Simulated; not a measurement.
# PdPtF6, PBE with spin-orbit coupling: a self-consistent calculation at fixed positions

Program: an electronic-structure code (development build), plane waves with its own PAW datasets. The cell is strained, with displaced atoms. It was generated, and needn't be a real material.

## Input

Lengths are in Å, energies in eV and positions fractional. Keys for the starting density, mixing and convergence are left out.

```yaml
crystal:
  lattice:
    - [4.903879, 0.132518, 0.01117]
    - [-2.337176, 4.164242, -0.019286]
    - [-0.065929, -2.835316, 4.885791]
  atoms:
    - { symbol: Pd, position: [0.991415, 0.974992, 0.005412], spin: 1, spin_axis: [0.99963, 0.02701, 0.00228] }
    - { symbol: Pt, position: [0.537354, 0.997893, 0.512638] }
    - { symbol: F, position: [0.295455, 0.17645, 0.739051] }
    - { symbol: F, position: [0.587152, 0.859525, 0.727145] }
    - { symbol: F, position: [0.884496, 0.442956, 0.716163] }
    - { symbol: F, position: [0.737866, 0.855403, 0.268908] }
    - { symbol: F, position: [0.412662, 0.174795, 0.246023] }
    - { symbol: F, position: [0.140429, 0.563582, 0.256178] }
kpoints:
  mp_grid: { grid: [4, 5, 4], shift: [0.0, 0.0, 0.0] }
magnetization:
  noncollinear: true
  spin_orbit: true
scf:
  occupations: { method: gaussian, width: 0.0187 }
hamiltonian:
  pseudopotentials: { kind: paw_fr }
  xc: pbe
basis:
  ecutwfc: 420
```

## Result

- Free energy: -24373.3281 eV per cell, -3046.6660 eV per atom (its zero depends on the PAW datasets)
- Energy extrapolated to zero smearing: -24373.3281 eV per cell
- Valence electrons: 78
- k-points at the start of the run: 80
- Spin: spinor wavefunctions
- Total spin moment of the cell: about (1.9, 0.1, -0.5) μB

Electrons near each atom are the smooth valence density's integral over a sphere (radii in Å: Pd 1.40, Pt 1.40, F 0.96). The spheres may overlap, only waves up to 11 Å⁻¹ are summed, and the values aren't ionic charges. The spin moments are the program's own, under a smooth weight round each atom that overlaps its neighbours', so an atom can show some of a neighbour's spin and they needn't add up to the total.

| Atom | Electrons | Spin moment (x, y, z), μB |
|---|---|---|
| Pd 1 | 17.07 | 1.18, 0.08, -0.31 |
| Pt 2 | 18.71 | 0.13, -0.03, -0.03 |
| F 3 | 6.69 | 0.10, 0.00, -0.03 |
| F 4 | 6.96 | 0.10, 0.00, -0.02 |
| F 5 | 6.85 | 0.12, 0.00, -0.04 |
| F 6 | 6.85 | 0.12, 0.00, -0.03 |
| F 7 | 6.69 | 0.17, 0.01, -0.04 |
| F 8 | 6.72 | 0.11, 0.00, -0.03 |

Long-wave Fourier components of the smooth valence density, as the integral over the cell of the density times exp(-iG·r), in electrons:

| h k l | d, Å | Re | Im |
|---|---|---|---|
| 0 0 1 | 4.877 | -2.93 | 0.38 |
| 1 0 0 | 4.163 | -3.15 | 3.26 |
| 0 1 -1 | 4.067 | -3.80 | 0.68 |
| 1 -1 0 | 3.978 | -1.40 | 2.22 |
| 1 0 -1 | 3.732 | 28.1 | -1.65 |
| 0 1 0 | 3.649 | 26.8 | 1.04 |
| 1 -1 1 | 3.615 | 26.1 | -7.90 |
| 1 0 1 | 2.798 | 17.4 | -4.66 |
| 0 1 -2 | 2.774 | 20.2 | 4.14 |
| 1 -1 -1 | 2.732 | 19.8 | -1.84 |
| 1 1 -1 | 2.501 | 3.74 | 3.91 |
| 2 -1 0 | 2.449 | 1.78 | -3.69 |
| 0 0 2 | 2.438 | -9.65 | -4.75 |
| 1 0 -2 | 2.425 | 3.92 | 2.33 |

This state isn't known to be the ground state.
